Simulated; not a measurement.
# WO3Dy, r2SCAN: a self-consistent calculation at fixed positions

Program: an electronic-structure code (development build), plane waves with its own PAW datasets. The cell is a known structure type with other elements put in, at an estimated volume. It was generated, and needn't be a real material.

## Input

Lengths are in Å, energies in eV and positions fractional. Keys for the starting density, mixing and convergence are left out.

```yaml
crystal:
  lattice:
    - [3.874945, 0.0, 0.0]
    - [0.0, 3.874945, 0.0]
    - [0.0, 0.0, 3.874945]
  atoms:
    - { symbol: W, position: [0.5, 0.5, 0.5] }
    - { symbol: O, position: [0.5, 0.5, 0.0] }
    - { symbol: O, position: [0.0, 0.5, 0.5] }
    - { symbol: O, position: [0.5, 0.0, 0.5] }
    - { symbol: Dy, position: [0.0, 0.0, 0.0] }
kpoints:
  mp_grid: { grid: [5, 5, 5], shift: [0.0, 0.0, 0.0] }
magnetization:
  spin_polarized: false
scf:
  occupations: { method: fermi_dirac, width: 0.0101 }
  lower_state_search: standard
hamiltonian:
  pseudopotentials: { kind: paw }
  xc: r2scan
basis:
  ecutwfc: 500
```

## Result

- Free energy: -22720.5511 eV per cell, -4544.1102 eV per atom (its zero depends on the PAW datasets)
- Energy extrapolated to zero smearing: -22720.5466 eV per cell
- Valence electrons: 52
- k-points at the start of the run: 63 (the crystal's symmetry wasn't imposed)
- Spin: not polarised

Electrons near each atom are the smooth valence density's integral over a sphere (radii in Å: W 1.40, O 0.95, Dy 1.40). The spheres may overlap, only waves up to 11 Å⁻¹ are summed, and the values aren't ionic charges.

| Atom | Electrons |
|---|---|
| W 1 | 13.69 |
| O 2 | 5.89 |
| O 3 | 5.89 |
| O 4 | 5.89 |
| Dy 5 | 17.89 |

Long-wave Fourier components of the smooth valence density, as its integral over the cell times exp(-iG·r), in electrons:

| h k l | d, Å | Re | Im |
|---|---|---|---|
| 0 0 1 | 3.875 | 0.49 | 0.00 |
| 0 1 0 | 3.875 | 0.49 | 0.00 |
| 1 0 0 | 3.875 | 0.49 | 0.00 |
| 0 1 1 | 2.740 | 14.3 | 0.00 |
| 0 1 -1 | 2.740 | 14.3 | 0.00 |
| 1 0 1 | 2.740 | 14.3 | 0.00 |
| 1 0 -1 | 2.740 | 14.3 | 0.00 |
| 1 1 0 | 2.740 | 14.3 | 0.00 |
| 1 -1 0 | 2.740 | 14.3 | 0.00 |
| 1 1 1 | 2.237 | 15.6 | 0.00 |
| 1 1 -1 | 2.237 | 15.6 | 0.00 |
| 1 -1 1 | 2.237 | 15.6 | 0.00 |
| 1 -1 -1 | 2.237 | 15.6 | 0.00 |
| 0 0 2 | 1.938 | 20.8 | 0.00 |

This state isn't known to be the ground state.
